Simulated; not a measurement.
# LiF, PBE: a self-consistent calculation at fixed positions

Program: an electronic-structure code (development build), plane waves with its own PAW datasets. The cell is disordered. It was generated, and needn't be a real material.

## Input

Lengths are in Å, energies in eV and positions fractional. Keys for the starting density, mixing and convergence are left out.

```yaml
crystal:
  lattice:
    - [2.894647, 0.304121, -0.518837]
    - [-0.491024, 2.761492, -0.060296]
    - [0.260059, 0.563632, 2.08211]
  atoms:
    - { symbol: Li, position: [0.61938, 0.172408, 0.830119] }
    - { symbol: F, position: [0.025465, 0.659509, 0.258492] }
kpoints:
  mp_grid: { grid: [6, 7, 8], shift: [0.0, 0.5, 0.0] }
magnetization:
  spin_polarized: false
scf:
  occupations: { method: fermi_dirac }
  lower_state_search: "off"
hamiltonian:
  pseudopotentials: { kind: paw }
  xc: pbe
basis:
  ecutwfc: 420
```

## Result

- Free energy: -1014.8636 eV per cell, -507.4318 eV per atom (its zero depends on the PAW datasets)
- Energy extrapolated to zero smearing: -1014.8636 eV per cell
- Valence electrons: 10
- k-points at the start of the run: 170
- Spin: not polarised

Electrons near each atom are the smooth valence density's integral over a sphere (radii in Å: Li 1.40, F 0.96). The spheres may overlap, only waves up to 11 Å⁻¹ are summed, and the values aren't ionic charges.

| Atom | Electrons |
|---|---|
| Li 1 | 3.08 |
| F 2 | 6.74 |

Long-wave Fourier components of the smooth valence density, as its integral over the cell times exp(-iG·r), in electrons:

| h k l | d, Å | Re | Im |
|---|---|---|---|
| 1 0 0 | 2.950 | 4.15 | 0.39 |
| 0 1 0 | 2.735 | -2.02 | 2.89 |
| 0 0 1 | 2.122 | 0.53 | -2.91 |
| 1 -1 0 | 2.071 | -4.20 | -3.59 |
| 1 1 0 | 1.946 | -1.15 | 4.94 |
| 0 1 1 | 1.882 | 4.71 | 1.82 |
| 1 0 -1 | 1.731 | 0.68 | 4.65 |
| 1 0 1 | 1.714 | -1.99 | -3.63 |
| 1 -1 -1 | 1.625 | 1.37 | -1.00 |
| 1 1 1 | 1.550 | 1.69 | 1.86 |
| 0 1 -1 | 1.527 | -2.89 | -2.63 |
| 2 0 0 | 1.475 | 2.50 | -2.00 |
| 1 -1 1 | 1.371 | -1.76 | 0.45 |
| 0 2 0 | 1.368 | -1.55 | -2.92 |

This state isn't known to be the ground state.
